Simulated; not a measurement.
# Mo2Te2Co2O, PBE: a self-consistent calculation at fixed positions

Program: an electronic-structure code (development build), plane waves with its own PAW datasets. The cell is a crystal's, with a point defect. It was generated, and needn't be a real material.

## Input

Lengths are in Å, energies in eV and positions fractional. Keys for the starting density, mixing and convergence are left out.

```yaml
crystal:
  lattice:
    - [5.539402, -0.087319, -0.02849]
    - [-0.084135, 5.223474, -0.016365]
    - [-0.048052, -0.028646, 9.186708]
  atoms:
    - { symbol: Mo, position: [0.999537, 0.984989, 0.549925] }
    - { symbol: Mo, position: [0.514896, 0.518466, 0.450422] }
    - { symbol: Te, position: [0.965327, 0.98444, 0.007498] }
    - { symbol: Te, position: [0.52578, 0.539668, 0.977524] }
    - { symbol: Co, position: [0.049088, 0.50395, 0.261238] }
    - { symbol: Co, position: [0.496947, 0.026217, 0.739964] }
    - { symbol: O, position: [0.006937, 0.570151, 0.792257] }
kpoints:
  mp_grid: { grid: [3, 4, 2], shift: [0.5, 0.5, 0.0] }
magnetization:
  spin_polarized: false
scf:
  occupations: { method: fermi_dirac }
  lower_state_search: "off"
hamiltonian:
  pseudopotentials: { kind: paw }
  xc: pbe
basis:
  ecutwfc: 420
```

## Result

- Free energy: -34667.6966 eV per cell, -4952.5281 eV per atom (its zero depends on the PAW datasets)
- Energy extrapolated to zero smearing: -34667.2599 eV per cell
- Valence electrons: 100
- k-points at the start of the run: 12
- Spin: not polarised

Electrons near each atom are the smooth valence density's integral over a sphere (radii in Å: Mo 1.40, Te 1.40, Co 1.39, O 0.95). The spheres may overlap, only waves up to 11 Å⁻¹ are summed, and the values aren't ionic charges.

| Atom | Electrons |
|---|---|
| Mo 1 | 11.86 |
| Mo 2 | 11.90 |
| Te 3 | 13.73 |
| Te 4 | 13.73 |
| Co 5 | 15.75 |
| Co 6 | 15.72 |
| O 7 | 5.21 |

Long-wave Fourier components of the smooth valence density, as its integral over the cell times exp(-iG·r), in electrons:

| h k l | d, Å | Re | Im |
|---|---|---|---|
| 0 0 1 | 9.186 | 4.38 | 7.12 |
| 1 0 0 | 5.537 | 4.80 | 0.90 |
| 0 1 0 | 5.221 | -4.89 | 7.11 |
| 1 0 -1 | 4.764 | 5.14 | 23.4 |
| 1 0 1 | 4.720 | -2.57 | -15.4 |
| 0 0 2 | 4.593 | 7.24 | 5.17 |
| 0 1 -1 | 4.552 | -0.97 | -25.6 |
| 0 1 1 | 4.527 | -0.46 | 31.1 |
| 1 -1 0 | 3.861 | 9.15 | 1.09 |
| 1 1 0 | 3.740 | 7.46 | 6.89 |
| 1 -1 -1 | 3.562 | -3.40 | 5.87 |
| 1 -1 1 | 3.556 | 13.2 | -1.52 |
| 1 0 -2 | 3.554 | -3.29 | 17.2 |
| 1 0 2 | 3.517 | -3.35 | 1.15 |

This state isn't known to be the ground state.
